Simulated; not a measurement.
# In2Ca4O2, a composed functional: a self-consistent calculation at fixed positions

Program: an electronic-structure code (development build), plane waves with its own PAW datasets. The cell is a known structure type with other elements put in, then strained and with its atoms displaced. It was generated, and needn't be a real material.

## Input

Lengths are in Å, energies in eV and positions fractional. Keys for the starting density, mixing and convergence are left out.

```yaml
crystal:
  lattice:
    - [3.561154, 0.168055, 0.108227]
    - [1.299916, -10.246111, -0.171201]
    - [-0.15226, -0.110828, -5.033783]
  atoms:
    - { symbol: In, position: [0.105621, 0.907524, 0.728526] }
    - { symbol: In, position: [0.966711, 0.073054, 0.262984] }
    - { symbol: Ca, position: [0.206189, 0.543735, 0.773479] }
    - { symbol: Ca, position: [0.763105, 0.437067, 0.207596] }
    - { symbol: O, position: [0.773691, 0.412403, 0.68476] }
    - { symbol: O, position: [0.20164, 0.587282, 0.255562] }
    - { symbol: Ca, position: [0.439955, 0.224602, 0.78023] }
    - { symbol: Ca, position: [0.5428, 0.76616, 0.218428] }
kpoints:
  mp_grid: { grid: [5, 2, 4], shift: [0.0, 0.5, 0.0] }
magnetization:
  spin_polarized: false
scf:
  occupations: { method: gaussian, width: 0.2627 }
  lower_state_search: "off"
hamiltonian:
  pseudopotentials: { kind: paw }
  xc:
    exchange: { pbe: { weight: 1.0, kappa: 1.051, mu: 0.1218 } }
    correlation: pbesol
basis:
  ecutwfc: 420
```

## Result

- Free energy: -19354.7326 eV per cell, -2419.3416 eV per atom (its zero depends on the PAW datasets)
- Energy extrapolated to zero smearing: -19354.6693 eV per cell
- Valence electrons: 78
- k-points at the start of the run: 20
- Spin: not polarised

Electrons near each atom are the smooth valence density's integral over a sphere (radii in Å: In 1.40, Ca 1.40, O 0.95). The spheres may overlap, only waves up to 11 Å⁻¹ are summed, and the values aren't ionic charges.

| Atom | Electrons |
|---|---|
| In 1 | 11.45 |
| In 2 | 11.44 |
| Ca 3 | 8.65 |
| Ca 4 | 8.59 |
| O 5 | 5.61 |
| O 6 | 5.59 |
| Ca 7 | 8.43 |
| Ca 8 | 8.47 |

Long-wave Fourier components of the smooth valence density, as its integral over the cell times exp(-iG·r), in electrons:

| h k l | d, Å | Re | Im |
|---|---|---|---|
| 0 1 0 | 10.290 | -3.82 | 0.30 |
| 0 2 0 | 5.145 | 12.7 | 1.93 |
| 0 0 1 | 5.024 | 1.55 | -0.34 |
| 0 1 1 | 4.587 | 2.68 | -0.07 |
| 0 1 -1 | 4.446 | -7.19 | 0.53 |
| 0 2 1 | 3.668 | -15.0 | -2.34 |
| 1 0 0 | 3.548 | 7.77 | -3.87 |
| 0 2 -1 | 3.525 | 10.0 | -0.73 |
| 1 1 0 | 3.441 | 16.3 | -2.65 |
| 0 3 0 | 3.430 | -10.5 | -1.64 |
| 1 -1 0 | 3.274 | -1.40 | -3.28 |
| 1 2 0 | 3.038 | 9.63 | -1.99 |
| 1 0 -1 | 2.991 | -15.3 | 0.34 |
| 1 1 -1 | 2.907 | 10.4 | 2.81 |

This state isn't known to be the ground state.
